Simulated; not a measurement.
# CaBr6I, r2SCAN: a self-consistent calculation at fixed positions

Program: an electronic-structure code (development build), plane waves with its own PAW datasets. The cell is a crystal's, with a point defect. It was generated, and needn't be a real material.

## Input

Lengths are in Å, energies in eV and positions fractional. Keys for the starting density, mixing and convergence are left out.

```yaml
crystal:
  lattice:
    - [3.581471, 6.263271, 0.042599]
    - [-3.480902, 6.205207, 0.03598]
    - [-3.508223, 2.091556, 6.385115]
  atoms:
    - { symbol: Ca, position: [0.494374, 0.020336, 0.486653] }
    - { symbol: Br, position: [0.27326, 0.843662, 0.799872] }
    - { symbol: Br, position: [0.915419, 0.44575, 0.805364] }
    - { symbol: Br, position: [0.623975, 0.130741, 0.763868] }
    - { symbol: Br, position: [0.745286, 0.140904, 0.227022] }
    - { symbol: Br, position: [0.065182, 0.571641, 0.187925] }
    - { symbol: Br, position: [0.364533, 0.875412, 0.213231] }
    - { symbol: I, position: [0.998119, 0.999015, 0.997189] }
kpoints:
  mp_grid: { grid: [3, 4, 3], shift: [0.0, 0.5, 0.5] }
magnetization:
  spin_polarized: false
scf:
  occupations: { method: fermi_dirac }
  lower_state_search: "off"
hamiltonian:
  pseudopotentials: { kind: paw }
  xc: r2scan
total_charge: 2
basis:
  ecutwfc: 500
```

## Result

- Free energy: -26115.6855 eV per cell, -3264.4607 eV per atom (its zero depends on the PAW datasets)
- Energy extrapolated to zero smearing: -26115.5516 eV per cell
- Valence electrons: 67
- k-points at the start of the run: 18
- Spin: not polarised

Electrons near each atom are the smooth valence density's integral over a sphere (radii in Å: Ca 1.40, Br 1.40, I 1.40). The spheres may overlap, only waves up to 11 Å⁻¹ are summed, and the values aren't ionic charges.

| Atom | Electrons |
|---|---|
| Ca 1 | 8.24 |
| Br 2 | 5.96 |
| Br 3 | 6.00 |
| Br 4 | 5.93 |
| Br 5 | 5.97 |
| Br 6 | 6.05 |
| Br 7 | 5.93 |
| I 8 | 14.88 |

Long-wave Fourier components of the smooth valence density, as its integral over the cell times exp(-iG·r), in electrons:

| h k l | d, Å | Re | Im |
|---|---|---|---|
| 0 0 1 | 6.375 | 14.8 | -0.41 |
| 1 1 0 | 5.904 | 7.87 | 0.93 |
| 1 0 0 | 5.901 | 7.44 | 0.30 |
| 0 1 1 | 5.821 | 8.32 | 1.38 |
| 1 1 1 | 5.253 | 24.3 | -1.21 |
| 1 0 -1 | 5.176 | 24.6 | -0.65 |
| 0 1 0 | 5.133 | 24.6 | -0.25 |
| 1 0 1 | 3.798 | 18.0 | -0.74 |
| 0 1 2 | 3.772 | 14.9 | 1.11 |
| 1 1 -1 | 3.770 | 14.4 | -1.72 |
| 2 1 0 | 3.607 | 4.83 | -0.12 |
| 1 2 1 | 3.556 | 7.91 | -0.55 |
| 1 -1 -1 | 3.531 | 8.16 | 0.21 |
| 1 1 2 | 3.279 | 6.32 | 0.44 |

This state isn't known to be the ground state.
